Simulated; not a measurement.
# Au4MgIn, RPBE: a self-consistent calculation at fixed positions

Program: an electronic-structure code (development build), plane waves with its own PAW datasets. The cell is a known structure type with other elements put in, at an estimated volume. It was generated, and needn't be a real material.

## Input

Lengths are in Å, energies in eV and positions fractional. Keys for the starting density, mixing and convergence are left out.

```yaml
crystal:
  lattice:
    - [0.0, 3.822117, 3.822117]
    - [3.822117, 0.0, 3.822117]
    - [3.822117, 3.822117, 0.0]
  atoms:
    - { symbol: Au, position: [0.625, 0.625, 0.625] }
    - { symbol: Au, position: [0.125, 0.625, 0.625] }
    - { symbol: Au, position: [0.625, 0.625, 0.125] }
    - { symbol: Au, position: [0.625, 0.125, 0.625] }
    - { symbol: Mg, position: [0.0, 0.0, 0.0] }
    - { symbol: In, position: [0.25, 0.25, 0.25] }
kpoints:
  mp_grid: { grid: [4, 4, 4], shift: [0.0, 0.0, 0.0] }
magnetization:
  spin_polarized: false
scf:
  occupations: { method: fermi_dirac }
  lower_state_search: "off"
hamiltonian:
  pseudopotentials: { kind: paw }
  xc: rpbe
basis:
  ecutwfc: 420
```

## Result

- Free energy: -60187.4653 eV per cell, -10031.2442 eV per atom (its zero depends on the PAW datasets)
- Energy extrapolated to zero smearing: -60187.3989 eV per cell
- Valence electrons: 99
- k-points at the start of the run: 8
- Spin: not polarised

Electrons near each atom are the smooth valence density's integral over a sphere (radii in Å: Au 1.40, Mg 1.40, In 1.40). The spheres may overlap, only waves up to 11 Å⁻¹ are summed, and the values aren't ionic charges.

| Atom | Electrons |
|---|---|
| Au 1 | 18.04 |
| Au 2 | 18.04 |
| Au 3 | 18.04 |
| Au 4 | 18.04 |
| Mg 5 | 8.76 |
| In 6 | 11.34 |

Long-wave Fourier components of the smooth valence density, as its integral over the cell times exp(-iG·r), in electrons:

| h k l | d, Å | Re | Im |
|---|---|---|---|
| 1 1 1 | 4.413 | -13.1 | -11.5 |
| 0 0 1 | 4.413 | -13.1 | 11.5 |
| 0 1 0 | 4.413 | -13.1 | 11.5 |
| 1 0 0 | 4.413 | -13.1 | 11.5 |
| 0 1 1 | 3.822 | -1.27 | 0.00 |
| 1 0 1 | 3.822 | -1.27 | 0.00 |
| 1 1 0 | 3.822 | -1.27 | 0.00 |
| 0 1 -1 | 2.703 | 13.5 | 0.00 |
| 1 0 -1 | 2.703 | 13.5 | 0.00 |
| 1 1 2 | 2.703 | 13.5 | 0.00 |
| 1 2 1 | 2.703 | 13.5 | 0.00 |
| 1 -1 0 | 2.703 | 13.5 | 0.00 |
| 2 1 1 | 2.703 | 13.5 | 0.00 |
| 0 1 2 | 2.305 | 18.6 | 18.1 |

This state isn't known to be the ground state.
